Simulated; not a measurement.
# Pt4In2Sr4, a composed functional: a self-consistent calculation at fixed positions

Program: an electronic-structure code (development build), plane waves with its own PAW datasets. The cell is a known structure type with other elements put in, at an estimated volume, with no exact symmetry. It was generated, and needn't be a real material.

## Input

Lengths are in Å, energies in eV and positions fractional. Keys for the starting density, mixing and convergence are left out.

```yaml
crystal:
  lattice:
    - [4.86271128, 2.90268128, -0.0805177]
    - [4.92153014, -3.00350907, 0.12169179]
    - [1.77021403, 0.25434269, -7.81061379]
  atoms:
    - { symbol: Pt, position: [0.28227, 0.997043, 0.976949] }
    - { symbol: Pt, position: [0.980832, 0.658881, 0.497394] }
    - { symbol: Pt, position: [0.709421, 0.96343, 0.017532] }
    - { symbol: Pt, position: [0.108353, 0.262281, 0.457533] }
    - { symbol: In, position: [0.081462, 0.854926, 0.751803] }
    - { symbol: In, position: [0.857054, 0.098957, 0.283536] }
    - { symbol: Sr, position: [0.468703, 0.246506, 0.60344] }
    - { symbol: Sr, position: [0.823495, 0.480975, 0.854597] }
    - { symbol: Sr, position: [0.531214, 0.75684, 0.343641] }
    - { symbol: Sr, position: [0.184901, 0.466936, 0.143493] }
kpoints:
  mp_grid: { grid: [4, 4, 3], shift: [0.5, 0.0, 0.0] }
magnetization:
  spin_polarized: false
scf:
  occupations: { method: fermi_dirac }
  lower_state_search: "off"
hamiltonian:
  pseudopotentials: { kind: paw }
  xc: { exchange: { pbe: 0.84, rpbe: 0.16 }, correlation: lda }
basis:
  ecutwfc: 420
```

## Result

- Free energy: -76130.0838 eV per cell, -7613.0084 eV per atom (its zero depends on the PAW datasets)
- Energy extrapolated to zero smearing: -76130.0050 eV per cell
- Valence electrons: 138
- k-points at the start of the run: 24
- Spin: not polarised

Electrons near each atom are the smooth valence density's integral over a sphere (radii in Å: Pt 1.40, In 1.40, Sr 1.40). The spheres may overlap, only waves up to 11 Å⁻¹ are summed, and the values aren't ionic charges.

| Atom | Electrons |
|---|---|
| Pt 1 | 17.16 |
| Pt 2 | 17.73 |
| Pt 3 | 17.26 |
| Pt 4 | 17.79 |
| In 5 | 11.72 |
| In 6 | 11.72 |
| Sr 7 | 8.35 |
| Sr 8 | 8.20 |
| Sr 9 | 8.27 |
| Sr 10 | 8.29 |

Long-wave Fourier components of the smooth valence density, as its integral over the cell times exp(-iG·r), in electrons:

| h k l | d, Å | Re | Im |
|---|---|---|---|
| 0 0 1 | 7.804 | -3.06 | -5.76 |
| 0 1 0 | 5.096 | 21.7 | 1.18 |
| 1 0 0 | 4.939 | 27.1 | -4.94 |
| 1 1 0 | 4.774 | -19.4 | 5.18 |
| 1 0 1 | 4.538 | -14.1 | 6.58 |
| 1 1 1 | 4.537 | 5.34 | -0.34 |
| 0 1 1 | 4.382 | 18.9 | 5.61 |
| 0 1 -1 | 4.160 | 33.5 | 7.66 |
| 0 0 2 | 3.902 | 29.2 | 11.8 |
| 1 0 -1 | 3.885 | -24.8 | 3.88 |
| 1 1 -1 | 3.726 | 5.67 | -8.51 |
| 1 1 2 | 3.407 | -8.47 | -0.10 |
| 1 0 2 | 3.353 | -1.75 | 0.16 |
| 0 1 2 | 3.187 | 4.60 | 0.65 |

This state isn't known to be the ground state.
